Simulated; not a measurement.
# Al2ZnF4, a composed functional: a self-consistent calculation at fixed positions

Program: an electronic-structure code (development build), plane waves with its own PAW datasets. The cell is a known structure type with other elements put in, then strained and with its atoms displaced. It was generated, and needn't be a real material.

## Input

Lengths are in Å, energies in eV and positions fractional. Keys for the starting density, mixing and convergence are left out.

```yaml
crystal:
  lattice:
    - [-0.063206, 4.683213, 0.11671]
    - [4.820693, -0.063206, 0.047757]
    - [2.330107, 2.191143, -4.787226]
  atoms:
    - { symbol: Al, position: [0.530088, 0.509658, 0.977741] }
    - { symbol: Zn, position: [0.974043, 0.991272, 0.018026] }
    - { symbol: Al, position: [0.691453, 0.2097, 0.551078] }
    - { symbol: F, position: [0.427676, 0.455252, 0.699147] }
    - { symbol: F, position: [0.613029, 0.133348, 0.223079] }
    - { symbol: F, position: [0.895019, 0.853356, 0.747635] }
    - { symbol: F, position: [0.15572, 0.580915, 0.253612] }
kpoints:
  mp_grid: { grid: [3, 3, 2], shift: [0, 0, 0] }
magnetization:
  spin_polarized: false
scf:
  occupations: { method: fermi_dirac }
hamiltonian:
  pseudopotentials: { kind: paw }
  xc: { preset: r2scan0, exx: 0.213 }
basis:
  ecutwfc: 500
```

## Result

The hybrid ran on the mesh above. Its free energy and density were then corrected to a 4×4×4 mesh, by adding the change that an r2SCAN run showed between the two meshes.

- Free energy: -7641.7862 eV per cell, -1091.6837 eV per atom (its zero depends on the PAW datasets)
- Valence electrons: 46
- k-points at the start of the run: 10
- Spin: not polarised

Electrons near each atom are the smooth valence density's integral over a sphere (radii in Å: Al 1.40, Zn 1.40, F 0.96). The spheres may overlap, only waves up to 11 Å⁻¹ are summed, and the values aren't ionic charges.

| Atom | Electrons |
|---|---|
| Al 1 | 2.23 |
| Zn 2 | 11.14 |
| Al 3 | 1.94 |
| F 4 | 6.78 |
| F 5 | 6.76 |
| F 6 | 6.77 |
| F 7 | 6.70 |

Long-wave Fourier components of the smooth valence density, as its integral over the cell times exp(-iG·r), in electrons:

| h k l | d, Å | Re | Im |
|---|---|---|---|
| 0 0 1 | 4.864 | 8.91 | -0.68 |
| 0 1 0 | 4.354 | 5.59 | 1.17 |
| 1 0 0 | 4.300 | 6.27 | 2.69 |
| 0 1 1 | 4.282 | 6.67 | -0.45 |
| 1 0 1 | 4.136 | 7.16 | 1.80 |
| 1 -1 0 | 3.403 | 8.98 | 2.20 |
| 1 1 1 | 3.311 | 9.36 | 4.66 |
| 1 -1 -1 | 2.817 | 3.69 | -18.5 |
| 1 1 0 | 2.803 | 11.7 | 21.1 |
| 1 -1 1 | 2.761 | 8.25 | 19.1 |
| 1 0 -1 | 2.729 | 10.4 | 2.89 |
| 0 1 -1 | 2.717 | 13.8 | 1.55 |
| 1 1 2 | 2.676 | 9.54 | -20.2 |
| 0 1 2 | 2.665 | 7.55 | -1.79 |

This state isn't known to be the ground state.
